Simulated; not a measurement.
# H2Cl2Y2, HSE06: a self-consistent calculation at fixed positions

Program: an electronic-structure code (development build), plane waves with its own PAW datasets. The cell is a known structure type with other elements put in, then strained and with its atoms displaced. It was generated, and needn't be a real material.

## Input

Lengths are in Å, energies in eV and positions fractional. Keys for the starting density, mixing and convergence are left out.

```yaml
crystal:
  lattice:
    - [1.949397, 3.311891, -0.039797]
    - [-1.790854, 3.220357, -0.026883]
    - [-1.875293, 0.948764, 9.436631]
  atoms:
    - { symbol: H, position: [0.219203, 0.578076, 0.622497] }
    - { symbol: H, position: [0.848769, 0.411497, 0.39778] }
    - { symbol: Cl, position: [0.420118, 0.17351, 0.177099] }
    - { symbol: Cl, position: [0.619333, 0.792882, 0.827714] }
    - { symbol: "Y", position: [0.0702, 0.806918, 0.3693] }
    - { symbol: "Y", position: [0.792854, 0.262698, 0.66961] }
kpoints:
  mp_grid: { grid: [3, 4, 1], shift: [0, 0, 0] }
magnetization:
  spin_polarized: false
scf:
  occupations: { method: fermi_dirac }
hamiltonian:
  pseudopotentials: { kind: paw }
  xc: hse06
basis:
  ecutwfc: 420
```

## Result

The hybrid ran on the mesh above. Its free energy and density were then corrected to a 6×6×2 mesh, by adding the change that a PBE run showed between the two meshes.

- Free energy: -9902.2650 eV per cell, -1650.3775 eV per atom (its zero depends on the PAW datasets)
- Valence electrons: 38
- k-points at the start of the run: 7
- Spin: not polarised

Electrons near each atom are the smooth valence density's integral over a sphere (radii in Å: H 0.66, Cl 1.28, Y 1.40). The spheres may overlap, only waves up to 11 Å⁻¹ are summed, and the values aren't ionic charges.

| Atom | Electrons |
|---|---|
| H 1 | 0.72 |
| H 2 | 0.72 |
| Cl 3 | 6.26 |
| Cl 4 | 6.37 |
| Y 5 | 8.86 |
| Y 6 | 9.00 |

Long-wave Fourier components of the smooth valence density, as its integral over the cell times exp(-iG·r), in electrons:

| h k l | d, Å | Re | Im |
|---|---|---|---|
| 0 0 1 | 9.440 | -7.18 | 1.39 |
| 0 0 2 | 4.720 | -10.4 | 1.18 |
| 1 0 0 | 3.285 | 0.81 | 3.78 |
| 1 1 0 | 3.249 | 2.85 | 2.11 |
| 1 0 -1 | 3.237 | 2.20 | 1.52 |
| 1 1 1 | 3.166 | -1.04 | 0.20 |
| 0 1 1 | 3.155 | 2.88 | -3.07 |
| 0 0 3 | 3.147 | 3.19 | -3.63 |
| 0 1 0 | 3.103 | 2.90 | -0.10 |
| 1 1 -1 | 2.986 | -14.2 | -3.23 |
| 1 0 1 | 2.983 | -15.5 | -2.41 |
| 0 1 2 | 2.893 | -14.6 | 3.81 |
| 1 0 -2 | 2.879 | 0.43 | -6.60 |
| 1 1 2 | 2.803 | -0.18 | -0.51 |

This state isn't known to be the ground state.
